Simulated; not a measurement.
# Ge4Nd4Sn2, PBE: a self-consistent calculation at fixed positions

Program: an electronic-structure code (development build), plane waves with its own PAW datasets. The cell is a known structure type with other elements put in, then strained and with its atoms displaced. It was generated, and needn't be a real material.

## Input

Lengths are in Å, energies in eV and positions fractional. Keys for the starting density, mixing and convergence are left out.

```yaml
crystal:
  lattice:
    - [7.459972, -0.134374, -0.1938]
    - [-0.134374, 7.603364, -0.013466]
    - [-0.111815, -0.007769, 4.36178]
  atoms:
    - { symbol: Ge, position: [0.39087, 0.878347, 0.947063] }
    - { symbol: Ge, position: [0.107334, 0.370917, 0.979465] }
    - { symbol: Ge, position: [0.616838, 0.14124, 0.0646] }
    - { symbol: Ge, position: [0.894204, 0.601715, 0.993949] }
    - { symbol: Nd, position: [0.170636, 0.645101, 0.524939] }
    - { symbol: Nd, position: [0.337929, 0.203333, 0.560824] }
    - { symbol: Nd, position: [0.831997, 0.322464, 0.466837] }
    - { symbol: Nd, position: [0.692307, 0.856762, 0.508325] }
    - { symbol: Sn, position: [0.987106, 0.98375, 0.981212] }
    - { symbol: Sn, position: [0.497753, 0.50392, 0.962035] }
kpoints:
  mp_grid: { grid: [3, 3, 4], shift: [0.5, 0.0, 0.5] }
magnetization:
  spin_polarized: false
scf:
  occupations: { method: fermi_dirac }
  lower_state_search: "off"
hamiltonian:
  pseudopotentials: { kind: paw }
  xc: pbe
basis:
  ecutwfc: 420
```

## Result

- Free energy: -58551.8509 eV per cell, -5855.1851 eV per atom (its zero depends on the PAW datasets)
- Energy extrapolated to zero smearing: -58550.6665 eV per cell
- Valence electrons: 140
- k-points at the start of the run: 18
- Spin: not polarised

Electrons near each atom are the smooth valence density's integral over a sphere (radii in Å: Ge 1.40, Nd 1.40, Sn 1.40). The spheres may overlap, only waves up to 11 Å⁻¹ are summed, and the values aren't ionic charges.

| Atom | Electrons |
|---|---|
| Ge 1 | 12.96 |
| Ge 2 | 13.16 |
| Ge 3 | 13.11 |
| Ge 4 | 13.08 |
| Nd 5 | 11.59 |
| Nd 6 | 11.59 |
| Nd 7 | 11.64 |
| Nd 8 | 11.56 |
| Sn 9 | 12.24 |
| Sn 10 | 12.26 |

Long-wave Fourier components of the smooth valence density, as its integral over the cell times exp(-iG·r), in electrons:

| h k l | d, Å | Re | Im |
|---|---|---|---|
| 0 1 0 | 7.600 | -3.61 | -4.63 |
| 1 0 0 | 7.449 | 1.77 | 2.15 |
| 1 -1 0 | 5.418 | -14.3 | 3.25 |
| 1 1 0 | 5.227 | -12.5 | 6.97 |
| 0 0 1 | 4.357 | 28.4 | 8.42 |
| 1 0 -1 | 3.849 | -9.98 | 1.07 |
| 0 2 0 | 3.800 | 3.99 | 4.25 |
| 0 1 -1 | 3.788 | 4.13 | 2.44 |
| 0 1 1 | 3.772 | -6.19 | -0.53 |
| 2 0 0 | 3.724 | 8.76 | 3.71 |
| 1 0 1 | 3.679 | 11.3 | -1.55 |
| 1 -1 -1 | 3.453 | 1.53 | -9.44 |
| 1 -2 0 | 3.435 | -0.04 | 1.37 |
| 1 1 -1 | 3.414 | -1.03 | -2.48 |

This state isn't known to be the ground state.
